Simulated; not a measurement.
# Co4N2, LDA: a self-consistent calculation at fixed positions

Program: an electronic-structure code (development build), plane waves with its own PAW datasets. The cell is strained, with displaced atoms. It was generated, and needn't be a real material.

## Input

Lengths are in Å, energies in eV and positions fractional. Keys for the starting density, mixing and convergence are left out.

```yaml
crystal:
  lattice:
    - [2.743918, 0.047952, 0.05198]
    - [0.077396, 4.417222, 0.108514]
    - [0.079136, 0.102357, 4.632488]
  atoms:
    - { symbol: Co, position: [0.080918, 0.303413, 0.211813] }
    - { symbol: Co, position: [0.482008, 0.161798, 0.77028] }
    - { symbol: Co, position: [0.046747, 0.69671, 0.722509] }
    - { symbol: Co, position: [0.510417, 0.782403, 0.241131] }
    - { symbol: "N", position: [0.953929, 0.991418, 0.986557] }
    - { symbol: "N", position: [0.493151, 0.496509, 0.482777] }
kpoints:
  mp_grid: { grid: [7, 4, 4], shift: [0.0, 0.0, 0.5] }
magnetization:
  spin_polarized: false
scf:
  occupations: { method: fermi_dirac }
  lower_state_search: "off"
hamiltonian:
  pseudopotentials: { kind: paw }
  xc: lda
basis:
  ecutwfc: 420
```

## Result

- Free energy: -20998.1497 eV per cell, -3499.6916 eV per atom (its zero depends on the PAW datasets)
- Energy extrapolated to zero smearing: -20998.0359 eV per cell
- Valence electrons: 78
- k-points at the start of the run: 56
- Spin: not polarised

Electrons near each atom are the smooth valence density's integral over a sphere (radii in Å: Co 1.39, N 1.02). The spheres may overlap, only waves up to 11 Å⁻¹ are summed, and the values aren't ionic charges.

| Atom | Electrons |
|---|---|
| Co 1 | 17.36 |
| Co 2 | 17.72 |
| Co 3 | 17.50 |
| Co 4 | 17.91 |
| N 5 | 5.24 |
| N 6 | 5.19 |

Long-wave Fourier components of the smooth valence density, as its integral over the cell times exp(-iG·r), in electrons:

| h k l | d, Å | Re | Im |
|---|---|---|---|
| 0 0 1 | 4.626 | 3.68 | 0.00 |
| 0 1 0 | 4.412 | 1.01 | 2.03 |
| 0 1 1 | 3.268 | 7.18 | -0.73 |
| 0 1 -1 | 3.122 | 7.71 | -10.2 |
| 1 0 0 | 2.741 | -2.07 | -9.17 |
| 1 0 1 | 2.395 | 3.45 | 1.66 |
| 1 1 0 | 2.365 | -13.2 | 2.76 |
| 1 0 -1 | 2.323 | 3.64 | -1.60 |
| 0 0 2 | 2.313 | -35.7 | -6.06 |
| 1 -1 0 | 2.294 | -5.49 | 3.44 |
| 0 2 0 | 2.206 | -25.6 | -4.83 |
| 1 1 1 | 2.154 | -37.2 | 1.14 |
| 0 1 2 | 2.088 | 1.02 | 1.68 |
| 1 1 -1 | 2.061 | 30.4 | -5.40 |

This state isn't known to be the ground state.
